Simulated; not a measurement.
# TeBi2Se2, a composed functional: a self-consistent calculation at fixed positions

Program: an electronic-structure code (development build), plane waves with its own PAW datasets. The cell is a crystal's, with a point defect. It was generated, and needn't be a real material.

## Input

Lengths are in Å, energies in eV and positions fractional. Keys for the starting density, mixing and convergence are left out.

```yaml
crystal:
  lattice:
    - [4.053803, -0.023299, 0.041094]
    - [-2.047079, 3.503347, -0.026229]
    - [-1.938212, 1.160314, 9.421251]
  atoms:
    - { symbol: Te, position: [0.432346, 0.584858, 0.221237] }
    - { symbol: Bi, position: [0.620649, 0.376441, 0.830092] }
    - { symbol: Se, position: [0.26365, 0.816362, 0.618875] }
    - { symbol: Se, position: [0.825005, 0.218058, 0.356762] }
    - { symbol: Bi, position: [0.022118, 0.974066, 0.003711] }
kpoints:
  mp_grid: { grid: [5, 5, 2], shift: [0.0, 0.5, 0.5] }
magnetization:
  spin_polarized: false
scf:
  occupations: { method: fermi_dirac }
  lower_state_search: "off"
hamiltonian:
  pseudopotentials: { kind: paw }
  xc: { exchange: r2scan, correlation: pbe }
basis:
  ecutwfc: 500
```

## Result

- Free energy: -42765.8962 eV per cell, -8553.1792 eV per atom (its zero depends on the PAW datasets)
- Energy extrapolated to zero smearing: -42765.8802 eV per cell
- Valence electrons: 78
- k-points at the start of the run: 25
- Spin: not polarised

Electrons near each atom are the smooth valence density's integral over a sphere (radii in Å: Te 1.40, Bi 1.40, Se 1.40). The spheres may overlap, only waves up to 11 Å⁻¹ are summed, and the values aren't ionic charges.

| Atom | Electrons |
|---|---|
| Te 1 | 14.07 |
| Bi 2 | 12.85 |
| Se 3 | 14.81 |
| Se 4 | 15.00 |
| Bi 5 | 13.07 |

Long-wave Fourier components of the smooth valence density, as its integral over the cell times exp(-iG·r), in electrons:

| h k l | d, Å | Re | Im |
|---|---|---|---|
| 0 0 1 | 9.442 | 2.45 | -4.40 |
| 0 0 2 | 4.721 | -8.31 | 3.93 |
| 1 -1 -1 | 3.488 | -0.74 | -1.10 |
| 1 0 0 | 3.469 | -2.68 | -0.59 |
| 0 1 0 | 3.467 | 0.71 | -0.29 |
| 1 -1 0 | 3.434 | -5.49 | 0.34 |
| 0 1 1 | 3.388 | -6.43 | 2.99 |
| 1 0 -1 | 3.374 | -5.10 | 4.46 |
| 1 0 1 | 3.149 | 7.73 | 1.43 |
| 0 0 3 | 3.147 | 12.1 | 11.3 |
| 0 1 -1 | 3.135 | 4.76 | -5.45 |
| 1 -1 -2 | 3.130 | 4.48 | -7.24 |
| 1 -1 1 | 3.018 | 43.7 | -12.0 |
| 0 1 2 | 2.968 | 44.4 | -1.57 |

This state isn't known to be the ground state.
